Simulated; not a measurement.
# CsZn4As3, PBE with spin-orbit coupling: a self-consistent calculation at fixed positions

Program: an electronic-structure code (development build), plane waves with its own PAW datasets. The cell is strained, with displaced atoms. It was generated, and needn't be a real material.

## Input

Lengths are in Å, energies in eV and positions fractional. Keys for the starting density, mixing and convergence are left out.

```yaml
crystal:
  lattice:
    - [4.157243, -0.015785, 0.01071]
    - [-0.015785, 4.154084, -0.005177]
    - [0.027092, -0.013096, 10.505662]
  atoms:
    - { symbol: Cs, position: [0.030903, 0.9585, 0.487775] }
    - { symbol: Zn, position: [0.019454, 0.510868, 0.173606] }
    - { symbol: Zn, position: [0.476772, 0.001318, 0.13677] }
    - { symbol: Zn, position: [0.983446, 0.5094, 0.846126] }
    - { symbol: Zn, position: [0.54186, 0.001792, 0.857253] }
    - { symbol: As, position: [0.526205, 0.476459, 0.284636] }
    - { symbol: As, position: [0.548714, 0.512554, 0.704042] }
    - { symbol: As, position: [0.00599, 0.949408, 0.008419] }
kpoints:
  mp_grid: { grid: [4, 4, 2], shift: [0.5, 0.5, 0.0] }
magnetization:
  noncollinear: true
  spin_orbit: true
scf:
  occupations: { method: methfessel_paxton, width: 0.1971 }
hamiltonian:
  pseudopotentials: { kind: paw_fr }
  xc: pbe
basis:
  ecutwfc: 420
```

## Result

- Free energy: -33522.1211 eV per cell, -4190.2651 eV per atom (its zero depends on the PAW datasets)
- Energy extrapolated to zero smearing: -33522.1211 eV per cell
- Valence electrons: 102
- k-points at the start of the run: 16
- Spin: spinor wavefunctions, with every site's spin moment under 0.01 μB

Electrons near each atom are the smooth valence density's integral over a sphere (radii in Å: Cs 1.40, Zn 1.40, As 1.40). The spheres may overlap, only waves up to 11 Å⁻¹ are summed, and the values aren't ionic charges.

| Atom | Electrons |
|---|---|
| Cs 1 | 6.71 |
| Zn 2 | 11.41 |
| Zn 3 | 11.36 |
| Zn 4 | 11.31 |
| Zn 5 | 11.24 |
| As 6 | 14.21 |
| As 7 | 14.08 |
| As 8 | 14.29 |

Long-wave Fourier components of the smooth valence density, as its integral over the cell times exp(-iG·r), in electrons:

| h k l | d, Å | Re | Im |
|---|---|---|---|
| 0 0 1 | 10.505 | 25.8 | -2.08 |
| 0 0 2 | 5.253 | -17.5 | -1.00 |
| 1 0 0 | 4.157 | -6.33 | 5.16 |
| 0 1 0 | 4.154 | -7.82 | 5.23 |
| 1 0 1 | 3.872 | 4.34 | -1.30 |
| 0 1 -1 | 3.866 | 17.0 | 3.07 |
| 0 1 1 | 3.860 | 12.7 | 3.14 |
| 1 0 -1 | 3.859 | 17.1 | 0.65 |
| 0 0 3 | 3.502 | -11.4 | 1.40 |
| 1 0 2 | 3.268 | 22.9 | -3.54 |
| 0 1 -2 | 3.262 | 35.3 | 4.78 |
| 0 1 2 | 3.254 | 38.0 | 4.04 |
| 1 0 -2 | 3.252 | 31.1 | -7.18 |
| 1 -1 0 | 2.950 | -1.68 | -10.2 |

This state isn't known to be the ground state.
